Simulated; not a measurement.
# BiAgNa2Cl6, r2SCAN: a self-consistent calculation at fixed positions

Program: an electronic-structure code (development build), plane waves with its own PAW datasets. The cell is a known structure type with other elements put in, at an estimated volume, with no exact symmetry. It was generated, and needn't be a real material.

## Input

Lengths are in Å, energies in eV and positions fractional. Keys for the starting density, mixing and convergence are left out.

```yaml
crystal:
  lattice:
    - [0.20102937, 5.06775023, 5.07141667]
    - [5.46665098, 0.15280957, 5.11963646]
    - [5.55354513, 5.20286418, 0.06591641]
  atoms:
    - { symbol: Bi, position: [0.013838, 0.977397, 0.027127] }
    - { symbol: Ag, position: [0.531402, 0.476348, 0.502621] }
    - { symbol: Na, position: [0.818508, 0.705969, 0.740054] }
    - { symbol: Na, position: [0.199474, 0.28508, 0.278842] }
    - { symbol: Cl, position: [0.795522, 0.709496, 0.278657] }
    - { symbol: Cl, position: [0.228583, 0.245167, 0.745916] }
    - { symbol: Cl, position: [0.242749, 0.780375, 0.741072] }
    - { symbol: Cl, position: [0.756515, 0.265068, 0.228076] }
    - { symbol: Cl, position: [0.739707, 0.247025, 0.759885] }
    - { symbol: Cl, position: [0.239107, 0.759336, 0.238271] }
kpoints:
  mp_grid: { grid: [3, 3, 3], shift: [0.0, 0.0, 0.0] }
magnetization:
  spin_polarized: false
scf:
  occupations: { method: fermi_dirac }
  lower_state_search: "off"
hamiltonian:
  pseudopotentials: { kind: paw }
  xc: r2scan
basis:
  ecutwfc: 500
```

## Result

- Free energy: -29504.1877 eV per cell, -2950.4188 eV per atom (its zero depends on the PAW datasets)
- Energy extrapolated to zero smearing: -29504.1877 eV per cell
- Valence electrons: 94
- k-points at the start of the run: 14
- Spin: not polarised

Electrons near each atom are the smooth valence density's integral over a sphere (radii in Å: Bi 1.40, Ag 1.40, Na 1.40, Cl 1.28). The spheres may overlap, only waves up to 11 Å⁻¹ are summed, and the values aren't ionic charges.

| Atom | Electrons |
|---|---|
| Bi 1 | 13.00 |
| Ag 2 | 18.03 |
| Na 3 | 8.03 |
| Na 4 | 8.04 |
| Cl 5 | 6.34 |
| Cl 6 | 6.31 |
| Cl 7 | 6.23 |
| Cl 8 | 6.25 |
| Cl 9 | 6.31 |
| Cl 10 | 6.43 |

Long-wave Fourier components of the smooth valence density, as its integral over the cell times exp(-iG·r), in electrons:

| h k l | d, Å | Re | Im |
|---|---|---|---|
| 1 1 1 | 6.125 | -1.42 | -0.18 |
| 0 0 1 | 6.024 | -6.71 | -1.36 |
| 0 1 0 | 5.895 | -8.85 | -1.32 |
| 1 0 0 | 5.826 | 4.38 | 1.85 |
| 0 1 1 | 5.402 | 25.2 | 3.41 |
| 1 1 0 | 5.062 | 23.5 | -1.52 |
| 1 0 1 | 5.053 | 22.7 | -5.89 |
| 1 1 2 | 3.796 | 28.0 | -7.78 |
| 1 2 1 | 3.734 | 28.7 | 1.43 |
| 1 0 -1 | 3.654 | 26.8 | -0.33 |
| 1 -1 0 | 3.593 | 24.3 | -11.7 |
| 2 1 1 | 3.581 | 27.6 | -8.08 |
| 0 1 -1 | 3.571 | 27.9 | 2.65 |
| 1 2 2 | 3.290 | -8.95 | -1.34 |

This state isn't known to be the ground state.
